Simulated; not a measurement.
# S4La2K2HSnGaCa, PBE: a self-consistent calculation at fixed positions

Program: an electronic-structure code (development build), plane waves with its own PAW datasets. The cell is a stack of two films. It was generated, and needn't be a real material.

## Input

Lengths are in Å, energies in eV and positions fractional. Keys for the starting density, mixing and convergence are left out.

```yaml
crystal:
  lattice:
    - [4.353334, -0.03166, -0.042874]
    - [-2.149247, -3.727499, 0.003813]
    - [-0.197399, 0.093698, 20.194889]
  atoms:
    - { symbol: S, position: [0.994658, 0.233143, 0.037071] }
    - { symbol: S, position: [0.316693, 0.890018, 0.395426] }
    - { symbol: S, position: [0.674797, 0.576619, 0.243269] }
    - { symbol: S, position: [0.016507, 0.231455, 0.603332] }
    - { symbol: La, position: [0.006452, 0.231939, 0.319514] }
    - { symbol: La, position: [0.320109, 0.880557, 0.67485] }
    - { symbol: K, position: [0.3293, 0.890042, 0.142428] }
    - { symbol: K, position: [0.651754, 0.55385, 0.49852] }
    - { symbol: H, position: [0.592048, 0.019173, 0.932514] }
    - { symbol: Sn, position: [0.268945, 0.349108, 0.799031] }
    - { symbol: Ga, position: [0.588923, 0.023943, 0.841623] }
    - { symbol: Ca, position: [0.950571, 0.693819, 0.936853] }
kpoints:
  mp_grid: { grid: [5, 5, 1], shift: [0.5, 0.5, 0.5] }
magnetization:
  spin_polarized: false
scf:
  occupations: { method: fermi_dirac, width: 0.0934 }
  lower_state_search: "off"
hamiltonian:
  pseudopotentials: { kind: paw }
  xc: pbe
basis:
  ecutwfc: 420
```

## Result

- Free energy: -30838.5628 eV per cell, -2569.8802 eV per atom (its zero depends on the PAW datasets)
- Energy extrapolated to zero smearing: -30838.5082 eV per cell
- Valence electrons: 102
- k-points at the start of the run: 13
- Spin: not polarised

Electrons near each atom are the smooth valence density's integral over a sphere (radii in Å: S 1.32, La 1.40, K 1.40, H 0.66, Sn 1.40, Ga 1.40, Ca 1.40). The spheres may overlap, only waves up to 11 Å⁻¹ are summed, and the values aren't ionic charges.

| Atom | Electrons |
|---|---|
| S 1 | 5.14 |
| S 2 | 5.35 |
| S 3 | 5.34 |
| S 4 | 5.36 |
| La 5 | 8.14 |
| La 6 | 8.18 |
| K 7 | 7.84 |
| K 8 | 7.84 |
| H 9 | 0.61 |
| Sn 10 | 12.42 |
| Ga 11 | 12.21 |
| Ca 12 | 8.38 |

Long-wave Fourier components of the smooth valence density, as its integral over the cell times exp(-iG·r), in electrons:

| h k l | d, Å | Re | Im |
|---|---|---|---|
| 0 0 1 | 20.191 | 5.13 | 13.6 |
| 0 0 2 | 10.096 | -11.8 | 14.9 |
| 0 0 3 | 6.730 | -8.61 | 2.15 |
| 0 0 4 | 5.048 | -7.40 | -10.6 |
| 0 0 5 | 4.038 | 3.14 | -5.17 |
| 1 0 0 | 3.787 | -3.20 | -7.92 |
| 0 1 0 | 3.743 | 6.83 | -2.48 |
| 1 -1 0 | 3.739 | -5.89 | 3.65 |
| 1 0 -1 | 3.736 | -3.07 | 6.58 |
| 1 0 1 | 3.707 | 7.69 | -7.25 |
| 0 1 -1 | 3.686 | 0.68 | -2.60 |
| 1 -1 -1 | 3.685 | -2.40 | 2.08 |
| 0 1 1 | 3.674 | 12.3 | 4.50 |
| 1 -1 1 | 3.669 | -12.5 | -1.08 |

This state isn't known to be the ground state.
